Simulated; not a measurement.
# Ru4B4, r2SCAN: a self-consistent calculation at fixed positions

Program: an electronic-structure code (development build), plane waves with its own PAW datasets. The cell is a known structure type with other elements put in, at an estimated volume. It was generated, and needn't be a real material.

## Input

Lengths are in Å, energies in eV and positions fractional. Keys for the starting density, mixing and convergence are left out.

```yaml
crystal:
  lattice:
    - [4.083514, 0.0, 0.0]
    - [0.0, 5.422964, 0.0]
    - [0.0, 0.0, 3.141244]
  atoms:
    - { symbol: Ru, position: [0.125, 0.18, 0.25] }
    - { symbol: Ru, position: [0.875, 0.82, 0.75] }
    - { symbol: Ru, position: [0.625, 0.32, 0.75] }
    - { symbol: Ru, position: [0.375, 0.68, 0.25] }
    - { symbol: B, position: [0.64, 0.037, 0.25] }
    - { symbol: B, position: [0.36, 0.963, 0.75] }
    - { symbol: B, position: [0.14, 0.463, 0.75] }
    - { symbol: B, position: [0.86, 0.537, 0.25] }
kpoints:
  mp_grid: { grid: [5, 4, 6], shift: [0.5, 0.0, 0.5] }
magnetization:
  spin_polarized: false
scf:
  occupations: { method: fermi_dirac }
  lower_state_search: "off"
hamiltonian:
  pseudopotentials: { kind: paw }
  xc: r2scan
basis:
  ecutwfc: 500
```

## Result

- Free energy: -24189.2760 eV per cell, -3023.6595 eV per atom (its zero depends on the PAW datasets)
- Energy extrapolated to zero smearing: -24189.1913 eV per cell
- Valence electrons: 76
- k-points at the start of the run: 27
- Spin: not polarised

Electrons near each atom are the smooth valence density's integral over a sphere (radii in Å: Ru 1.40, B 1.15). The spheres may overlap, only waves up to 11 Å⁻¹ are summed, and the values aren't ionic charges.

| Atom | Electrons |
|---|---|
| Ru 1 | 16.06 |
| Ru 2 | 16.06 |
| Ru 3 | 16.06 |
| Ru 4 | 16.06 |
| B 5 | 3.50 |
| B 6 | 3.50 |
| B 7 | 3.50 |
| B 8 | 3.50 |

Long-wave Fourier components of the smooth valence density, as the integral over the cell of the density times exp(-iG·r), in electrons:

| h k l | d, Å | Re | Im |
|---|---|---|---|
| 1 1 0 | 3.262 | 8.74 | 0.00 |
| 1 -1 0 | 3.262 | 8.74 | 0.00 |
| 0 2 0 | 2.712 | -18.3 | 0.00 |
| 1 0 1 | 2.490 | -19.4 | 0.00 |
| 1 0 -1 | 2.490 | 19.4 | 0.00 |
| 1 1 1 | 2.263 | -17.4 | 0.00 |
| 1 1 -1 | 2.263 | 17.4 | 0.00 |
| 1 -1 1 | 2.263 | 17.4 | 0.00 |
| 1 -1 -1 | 2.263 | -17.4 | 0.00 |
| 1 2 0 | 2.259 | -14.1 | 0.00 |
| 1 -2 0 | 2.259 | 14.1 | 0.00 |
| 0 2 1 | 2.053 | -19.6 | 0.00 |
| 0 2 -1 | 2.053 | 19.6 | 0.00 |
| 2 0 0 | 2.042 | -0.51 | 0.00 |

This state isn't known to be the ground state.
